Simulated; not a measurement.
# P8Sr6, r2SCAN: a self-consistent calculation at fixed positions

Program: an electronic-structure code (development build), plane waves with its own PAW datasets. The cell is a known structure type with other elements put in, at an estimated volume. It was generated, and needn't be a real material.

## Input

Lengths are in Å, energies in eV and positions fractional. Keys for the starting density, mixing and convergence are left out.

```yaml
crystal:
  lattice:
    - [-7.2457, 0.0, 3.000543]
    - [0.0, 0.0, 6.001085]
    - [0.0, 8.897219, 3.000543]
  atoms:
    - { symbol: P, position: [0.3066, 0.4442, 0.8478] }
    - { symbol: P, position: [0.6934, 0.5986, 0.1522] }
    - { symbol: P, position: [0.1934, 0.0008, 0.3478] }
    - { symbol: P, position: [0.8066, 0.542, 0.6522] }
    - { symbol: P, position: [0.8436, 0.8223, 0.0048] }
    - { symbol: P, position: [0.1564, 0.6707, 0.9952] }
    - { symbol: P, position: [0.6564, 0.9159, 0.5048] }
    - { symbol: P, position: [0.3436, 0.0771, 0.4952] }
    - { symbol: Sr, position: [0.50936, 0.16984, 0.16252] }
    - { symbol: Sr, position: [0.49064, 0.84172, 0.83748] }
    - { symbol: Sr, position: [0.99064, 0.9292, 0.66252] }
    - { symbol: Sr, position: [0.00936, 0.58236, 0.33748] }
    - { symbol: Sr, position: [0.0, 0.25, 0.0] }
    - { symbol: Sr, position: [0.5, 0.5, 0.5] }
kpoints:
  mp_grid: { grid: [3, 4, 2], shift: [0.5, 0.5, 0.5] }
magnetization:
  spin_polarized: false
scf:
  occupations: { method: gaussian, width: 0.0492 }
  lower_state_search: "off"
hamiltonian:
  pseudopotentials: { kind: paw }
  xc: r2scan
basis:
  ecutwfc: 500
```

## Result

- Free energy: -27419.7552 eV per cell, -1958.5539 eV per atom (its zero depends on the PAW datasets)
- Energy extrapolated to zero smearing: -27419.7552 eV per cell
- Valence electrons: 100
- k-points at the start of the run: 12
- Spin: not polarised

Electrons near each atom are the smooth valence density's integral over a sphere (radii in Å: P 1.39, Sr 1.40). The spheres may overlap, only waves up to 11 Å⁻¹ are summed, and the values aren't ionic charges.

| Atom | Electrons |
|---|---|
| P 1 | 4.60 |
| P 2 | 4.60 |
| P 3 | 4.60 |
| P 4 | 4.60 |
| P 5 | 4.74 |
| P 6 | 4.74 |
| P 7 | 4.74 |
| P 8 | 4.74 |
| Sr 9 | 8.01 |
| Sr 10 | 8.01 |
| Sr 11 | 8.01 |
| Sr 12 | 8.01 |
| Sr 13 | 8.02 |
| Sr 14 | 8.02 |

Long-wave Fourier components of the smooth valence density, as its integral over the cell times exp(-iG·r), in electrons:

| h k l | d, Å | Re | Im |
|---|---|---|---|
| 1 0 -1 | 5.618 | 4.56 | 0.00 |
| 1 0 1 | 5.618 | 4.56 | 0.00 |
| 0 1 1 | 5.293 | -7.70 | 0.21 |
| 1 1 0 | 5.293 | -7.70 | 0.21 |
| 0 1 0 | 5.293 | 0.21 | 7.70 |
| 1 1 1 | 5.293 | 0.21 | 7.70 |
| 0 0 2 | 4.449 | 9.55 | 0.00 |
| 0 1 2 | 4.050 | -8.61 | -8.33 |
| 0 1 -1 | 4.050 | 8.33 | -8.61 |
| 1 1 2 | 4.050 | 8.33 | -8.61 |
| 1 1 -1 | 4.050 | -8.61 | -8.33 |
| 1 0 2 | 3.791 | 11.3 | 0.00 |
| 1 0 -2 | 3.791 | -11.3 | 0.00 |
| 1 -1 0 | 3.682 | 3.47 | -4.25 |

This state isn't known to be the ground state.
